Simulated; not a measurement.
# Tb2S4Rb2, PBE: a self-consistent calculation at fixed positions

Program: an electronic-structure code (development build), plane waves with its own PAW datasets. The cell matches entry 4030797 of the Crystallography Open Database, at 1.013 times its volume per atom.

## Input

Lengths are in Å, energies in eV and positions fractional. Keys for the starting density, mixing and convergence are left out.

```yaml
crystal:
  lattice:
    - [4.09779871, 2.36585605, 15.31586417]
    - [-2.04889936, 1.18292803, 7.65793208]
    - [0.0, -2.36586609, 7.65793208]
  atoms:
    - { symbol: Tb, position: [0.25, 0.5, 0.5] }
    - { symbol: Tb, position: [0.75, 0.5, 0.5] }
    - { symbol: S, position: [0.11575, 0.2315, 0.2315] }
    - { symbol: S, position: [0.61575, 0.2315, 0.2315] }
    - { symbol: S, position: [0.38425, 0.7685, 0.7685] }
    - { symbol: S, position: [0.88425, 0.7685, 0.7685] }
    - { symbol: Rb, position: [0.0, 0.0, 0.0] }
    - { symbol: Rb, position: [0.5, 0.0, 0.0] }
kpoints:
  mp_grid: { grid: [3, 5, 5], shift: [0.5, 0.5, 0.5] }
magnetization:
  spin_polarized: true
scf:
  occupations: { method: methfessel_paxton, width: 0.0143 }
hamiltonian:
  pseudopotentials: { kind: paw }
  xc: pbe
basis:
  ecutwfc: 420
```

## Result

- Free energy: -30045.1813 eV per cell, -3755.6477 eV per atom (its zero depends on the PAW datasets)
- Energy extrapolated to zero smearing: -30045.1813 eV per cell
- Valence electrons: 80
- k-points at the start of the run: 38 (the crystal's symmetry wasn't imposed)
- Spin: collinear
- Total spin moment of the cell: about 0.0 μB

Electrons near each atom are the smooth valence density's integral over a sphere (radii in Å: Tb 1.40, S 1.32, Rb 1.40). The spheres may overlap, only waves up to 11 Å⁻¹ are summed, and the values aren't ionic charges. The spin moments are the program's own, from other spheres that don't overlap.

| Atom | Electrons | Spin moment, μB |
|---|---|---|
| Tb 1 | 16.67 | -5.86 |
| Tb 2 | 16.67 | 5.86 |
| S 3 | 5.37 | -0.01 |
| S 4 | 5.37 | 0.01 |
| S 5 | 5.37 | -0.01 |
| S 6 | 5.37 | 0.01 |
| Rb 7 | 7.48 | 0.00 |
| Rb 8 | 7.48 | 0.00 |

Long-wave Fourier components of the smooth valence density, as its integral over the cell times exp(-iG·r), in electrons:

| h k l | d, Å | Re | Im |
|---|---|---|---|
| 2 1 1 | 7.658 | -26.3 | 0.00 |
| 4 2 2 | 3.829 | 26.1 | 0.00 |
| 0 1 0 | 3.507 | -13.9 | 0.00 |
| 2 0 0 | 3.507 | -13.9 | 0.00 |
| 0 0 1 | 3.507 | -13.9 | 0.00 |
| 2 0 1 | 3.391 | 22.0 | 0.00 |
| 0 1 1 | 3.391 | 22.0 | 0.00 |
| 2 1 0 | 3.391 | 22.0 | 0.00 |
| 2 2 1 | 3.019 | 41.3 | 0.00 |
| 4 1 1 | 3.019 | 41.3 | 0.00 |
| 2 1 2 | 3.019 | 41.3 | 0.00 |
| 4 1 2 | 2.809 | -9.04 | 0.00 |
| 2 2 2 | 2.809 | -9.04 | 0.00 |
| 4 2 1 | 2.809 | -9.04 | 0.00 |

This state isn't known to be the ground state. An open f shell has many self-consistent states, and a run often ends in a higher one.
